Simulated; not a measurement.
# Mg3Tl3Ce2, PBE: a self-consistent calculation at fixed positions

Program: an electronic-structure code (development build), plane waves with its own PAW datasets. The cell is a crystal's, with a point defect. It was generated, and needn't be a real material.

## Input

Lengths are in Å, energies in eV and positions fractional. Keys for the starting density, mixing and convergence are left out.

```yaml
crystal:
  lattice:
    - [3.975637, 6.855354, -0.046775]
    - [-3.972971, 6.853814, 0.007101]
    - [-0.032972, -0.014019, 4.867333]
  atoms:
    - { symbol: Mg, position: [0.790491, 0.242488, 0.528293] }
    - { symbol: Mg, position: [0.249378, 0.999081, 0.453912] }
    - { symbol: Mg, position: [0.009692, 0.786667, 0.451738] }
    - { symbol: Tl, position: [0.002506, 0.000964, 0.996962] }
    - { symbol: Tl, position: [0.661575, 0.68248, 0.522355] }
    - { symbol: Tl, position: [0.35091, 0.337792, 0.498386] }
    - { symbol: Ce, position: [0.420468, 0.580656, 0.961913] }
    - { symbol: Ce, position: [0.999771, 0.424296, 0.010878] }
kpoints:
  mp_grid: { grid: [3, 3, 4], shift: [0.0, 0.5, 0.0] }
magnetization:
  spin_polarized: true
scf:
  occupations: { method: fermi_dirac }
hamiltonian:
  pseudopotentials: { kind: paw }
  xc: pbe
basis:
  ecutwfc: 420
```

## Result

- Free energy: -53254.8546 eV per cell, -6656.8568 eV per atom (its zero depends on the PAW datasets)
- Energy extrapolated to zero smearing: -53254.5482 eV per cell
- Valence electrons: 93
- k-points at the start of the run: 19
- Spin: collinear
- Total spin moment of the cell: about 2.6 μB

Electrons near each atom are the smooth valence density's integral over a sphere (radii in Å: Mg 1.40, Tl 1.40, Ce 1.40). The spheres may overlap, only waves up to 11 Å⁻¹ are summed, and the values aren't ionic charges. The spin moments are the program's own, from other spheres that don't overlap.

| Atom | Electrons | Spin moment, μB |
|---|---|---|
| Mg 1 | 8.86 | 0.00 |
| Mg 2 | 8.83 | 0.00 |
| Mg 3 | 8.85 | 0.00 |
| Tl 4 | 11.41 | 0.00 |
| Tl 5 | 11.33 | 0.03 |
| Tl 6 | 11.33 | 0.05 |
| Ce 7 | 9.27 | 1.01 |
| Ce 8 | 9.25 | 1.07 |

Long-wave Fourier components of the smooth valence density, as its integral over the cell times exp(-iG·r), in electrons:

| h k l | d, Å | Re | Im |
|---|---|---|---|
| 1 0 0 | 6.877 | 11.2 | -5.15 |
| 0 1 0 | 6.875 | -4.70 | 0.69 |
| 1 1 0 | 6.854 | 13.5 | -5.92 |
| 0 0 1 | 4.867 | -18.6 | -0.58 |
| 1 0 -1 | 4.000 | 14.4 | 1.37 |
| 0 1 1 | 3.989 | -2.36 | -4.07 |
| 1 1 -1 | 3.979 | 6.55 | -4.36 |
| 1 -1 0 | 3.974 | 17.9 | -4.31 |
| 2 1 0 | 3.962 | 13.1 | 5.28 |
| 1 2 0 | 3.961 | 16.3 | -6.24 |
| 1 1 1 | 3.958 | 8.96 | 0.03 |
| 0 1 -1 | 3.956 | -5.41 | 3.99 |
| 1 0 1 | 3.946 | 5.92 | -7.23 |
| 2 0 0 | 3.438 | 4.08 | 7.51 |

This state isn't known to be the ground state. An open f shell has many self-consistent states, and a run often ends in a higher one.
